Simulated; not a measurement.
# SeRb2Cl6, PBE: a self-consistent calculation at fixed positions

Program: an electronic-structure code (development build), plane waves with its own PAW datasets. The cell is strained, with displaced atoms. It was generated, and needn't be a real material.

## Input

Lengths are in Å, energies in eV and positions fractional. Keys for the starting density, mixing and convergence are left out.

```yaml
crystal:
  lattice:
    - [-0.264698, 5.016673, 4.980539]
    - [4.795797, -0.109795, 4.825636]
    - [4.907836, 4.973809, -0.221834]
  atoms:
    - { symbol: Se, position: [0.999586, 0.001399, 0.986578] }
    - { symbol: Rb, position: [0.246471, 0.252192, 0.258981] }
    - { symbol: Rb, position: [0.759301, 0.739833, 0.733829] }
    - { symbol: Cl, position: [0.784796, 0.239254, 0.227777] }
    - { symbol: Cl, position: [0.220737, 0.75192, 0.243118] }
    - { symbol: Cl, position: [0.225638, 0.767908, 0.741562] }
    - { symbol: Cl, position: [0.783685, 0.217164, 0.757234] }
    - { symbol: Cl, position: [0.242937, 0.22793, 0.774469] }
    - { symbol: Cl, position: [0.776891, 0.759955, 0.229065] }
kpoints:
  mp_grid: { grid: [3, 3, 3], shift: [0.5, 0.5, 0.0] }
magnetization:
  spin_polarized: false
scf:
  occupations: { method: fermi_dirac }
  lower_state_search: "off"
hamiltonian:
  pseudopotentials: { kind: paw }
  xc: pbe
basis:
  ecutwfc: 420
```

## Result

- Free energy: -18490.5840 eV per cell, -2054.5093 eV per atom (its zero depends on the PAW datasets)
- Energy extrapolated to zero smearing: -18490.5840 eV per cell
- Valence electrons: 76
- k-points at the start of the run: 14
- Spin: not polarised

Electrons near each atom are the smooth valence density's integral over a sphere (radii in Å: Se 1.40, Rb 1.40, Cl 1.28). The spheres may overlap, only waves up to 11 Å⁻¹ are summed, and the values aren't ionic charges.

| Atom | Electrons |
|---|---|
| Se 1 | 15.06 |
| Rb 2 | 7.45 |
| Rb 3 | 7.44 |
| Cl 4 | 6.20 |
| Cl 5 | 6.21 |
| Cl 6 | 6.20 |
| Cl 7 | 6.25 |
| Cl 8 | 6.21 |
| Cl 9 | 6.22 |

Long-wave Fourier components of the smooth valence density, as the integral over the cell of the density times exp(-iG·r), in electrons:

| h k l | d, Å | Re | Im |
|---|---|---|---|
| 1 0 0 | 5.969 | 20.4 | -0.24 |
| 0 0 1 | 5.901 | 15.5 | 1.10 |
| 0 1 0 | 5.725 | 16.8 | 0.08 |
| 1 1 1 | 5.560 | 16.4 | 1.10 |
| 1 0 1 | 5.048 | 11.5 | 1.15 |
| 1 1 0 | 5.003 | 11.5 | 0.40 |
| 0 1 1 | 4.972 | 11.4 | 0.94 |
| 1 0 -1 | 3.668 | 13.6 | 0.06 |
| 1 -1 0 | 3.599 | 13.8 | -0.17 |
| 0 1 -1 | 3.580 | 13.3 | -3.34 |
| 2 1 1 | 3.527 | 13.4 | 1.39 |
| 1 1 2 | 3.488 | 12.8 | 0.16 |
| 1 2 1 | 3.400 | 12.6 | 2.60 |
| 1 -1 -1 | 3.091 | 10.0 | -0.77 |

This state isn't known to be the ground state.
